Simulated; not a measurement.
# ScSi2Co3, a composed functional: a self-consistent calculation at fixed positions

Program: an electronic-structure code (development build), plane waves with its own PAW datasets. The cell is a known structure type with other elements put in, then strained and with its atoms displaced. It was generated, and needn't be a real material.

## Input

Lengths are in Å, energies in eV and positions fractional. Keys for the starting density, mixing and convergence are left out.

```yaml
crystal:
  lattice:
    - [5.326846, -0.024402, -0.080455]
    - [-2.684556, 4.553812, 0.19819]
    - [-0.049573, 0.112387, 3.302086]
  atoms:
    - { symbol: Sc, position: [0.016065, 0.994193, 0.016869] }
    - { symbol: Si, position: [0.363379, 0.702106, 0.958265] }
    - { symbol: Si, position: [0.671137, 0.333603, 0.978677] }
    - { symbol: Co, position: [0.540819, 0.013349, 0.495698] }
    - { symbol: Co, position: [0.502783, 0.508673, 0.486569] }
    - { symbol: Co, position: [0.003615, 0.471596, 0.448557] }
kpoints:
  mp_grid: { grid: [2, 2, 3], shift: [0, 0, 0] }
magnetization:
  spin_polarized: false
scf:
  occupations: { method: fermi_dirac }
hamiltonian:
  pseudopotentials: { kind: paw }
  xc:
    exchange: pbe
    correlation: pbe
    exx: [{ coeff: 0.315, omega: 0.841 }, { coeff: 0.073 }]
basis:
  ecutwfc: 420
```

## Result

The hybrid ran on the mesh above. Its free energy and density were then corrected to a 4×4×6 mesh, by adding the change that a PBE run showed between the two meshes.

- Free energy: -18782.0496 eV per cell, -3130.3416 eV per atom (its zero depends on the PAW datasets)
- Valence electrons: 70
- k-points at the start of the run: 8
- Spin: not polarised

Electrons near each atom are the smooth valence density's integral over a sphere (radii in Å: Sc 1.40, Si 1.40, Co 1.39). The spheres may overlap, only waves up to 11 Å⁻¹ are summed, and the values aren't ionic charges.

| Atom | Electrons |
|---|---|
| Sc 1 | 9.34 |
| Si 2 | 4.21 |
| Si 3 | 4.16 |
| Co 4 | 17.54 |
| Co 5 | 17.26 |
| Co 6 | 17.21 |

Long-wave Fourier components of the smooth valence density, as its integral over the cell times exp(-iG·r), in electrons:

| h k l | d, Å | Re | Im |
|---|---|---|---|
| 1 -1 0 | 4.607 | -8.61 | 4.97 |
| 1 0 0 | 4.576 | -8.79 | 3.17 |
| 0 1 0 | 4.534 | -8.19 | -2.57 |
| 0 0 1 | 3.295 | -29.8 | -5.86 |
| 1 -1 -1 | 2.760 | 15.3 | -7.93 |
| 0 1 1 | 2.757 | 15.6 | 6.44 |
| 1 0 1 | 2.686 | 16.9 | -6.75 |
| 1 0 -1 | 2.663 | 16.7 | -0.12 |
| 2 -1 0 | 2.663 | -5.85 | -4.01 |
| 1 -2 0 | 2.637 | -5.89 | -5.15 |
| 1 1 0 | 2.620 | -4.33 | 0.59 |
| 1 -1 1 | 2.607 | 16.1 | -3.15 |
| 0 1 -1 | 2.583 | 16.4 | -1.14 |
| 2 -2 0 | 2.304 | 34.9 | -8.28 |

This state isn't known to be the ground state.
